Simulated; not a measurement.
# F6NaPbCs2, PBE: a self-consistent calculation at fixed positions

Program: an electronic-structure code (development build), plane waves with its own PAW datasets. The cell is a known structure type with other elements put in, then strained and with its atoms displaced. It was generated, and needn't be a real material.

## Input

Lengths are in Å, energies in eV and positions fractional. Keys for the starting density, mixing and convergence are left out.

```yaml
crystal:
  lattice:
    - [0.01342, 4.677314, 4.692674]
    - [4.607177, 0.039296, 4.666798]
    - [4.603718, 4.64798, 0.042754]
  atoms:
    - { symbol: F, position: [0.757612, 0.24429, 0.244772] }
    - { symbol: F, position: [0.247887, 0.759407, 0.227064] }
    - { symbol: F, position: [0.236526, 0.765557, 0.775153] }
    - { symbol: F, position: [0.774877, 0.237183, 0.768627] }
    - { symbol: F, position: [0.232047, 0.232334, 0.761818] }
    - { symbol: F, position: [0.767886, 0.755218, 0.237606] }
    - { symbol: Na, position: [0.497452, 0.496686, 0.511184] }
    - { symbol: Pb, position: [0.997496, 0.990781, 0.006627] }
    - { symbol: Cs, position: [0.248244, 0.245981, 0.268455] }
    - { symbol: Cs, position: [0.746218, 0.748821, 0.759301] }
kpoints:
  mp_grid: { grid: [4, 4, 4], shift: [0.0, 0.5, 0.0] }
magnetization:
  spin_polarized: false
scf:
  occupations: { method: fermi_dirac }
  lower_state_search: "off"
hamiltonian:
  pseudopotentials: { kind: paw }
  xc: pbe
basis:
  ecutwfc: 420
```

## Result

- Free energy: -29592.5958 eV per cell, -2959.2596 eV per atom (its zero depends on the PAW datasets)
- Energy extrapolated to zero smearing: -29592.5401 eV per cell
- Valence electrons: 83
- k-points at the start of the run: 32
- Spin: not polarised

Electrons near each atom are the smooth valence density's integral over a sphere (radii in Å: F 0.96, Na 1.40, Pb 1.40, Cs 1.40). The spheres may overlap, only waves up to 11 Å⁻¹ are summed, and the values aren't ionic charges.

| Atom | Electrons |
|---|---|
| F 1 | 6.66 |
| F 2 | 6.68 |
| F 3 | 6.70 |
| F 4 | 6.69 |
| F 5 | 6.67 |
| F 6 | 6.68 |
| Na 7 | 8.23 |
| Pb 8 | 12.11 |
| Cs 9 | 6.69 |
| Cs 10 | 6.69 |

Long-wave Fourier components of the smooth valence density, as its integral over the cell times exp(-iG·r), in electrons:

| h k l | d, Å | Re | Im |
|---|---|---|---|
| 1 1 1 | 5.386 | 8.02 | 0.40 |
| 1 0 0 | 5.365 | 6.46 | 0.00 |
| 0 1 0 | 5.326 | 5.88 | 0.45 |
| 0 0 1 | 5.321 | 6.68 | 0.03 |
| 1 1 0 | 4.658 | 20.0 | -0.79 |
| 1 0 1 | 4.643 | 20.1 | 0.27 |
| 0 1 1 | 4.599 | 20.0 | 2.58 |
| 2 1 1 | 3.313 | 11.3 | 0.22 |
| 1 2 1 | 3.279 | 10.8 | 0.24 |
| 1 1 2 | 3.271 | 11.1 | 0.64 |
| 1 0 -1 | 3.267 | 10.7 | -0.09 |
| 0 1 -1 | 3.264 | 10.6 | 2.13 |
| 1 -1 0 | 3.264 | 10.7 | -0.43 |
| 2 2 1 | 2.820 | 0.01 | 0.20 |

This state isn't known to be the ground state.
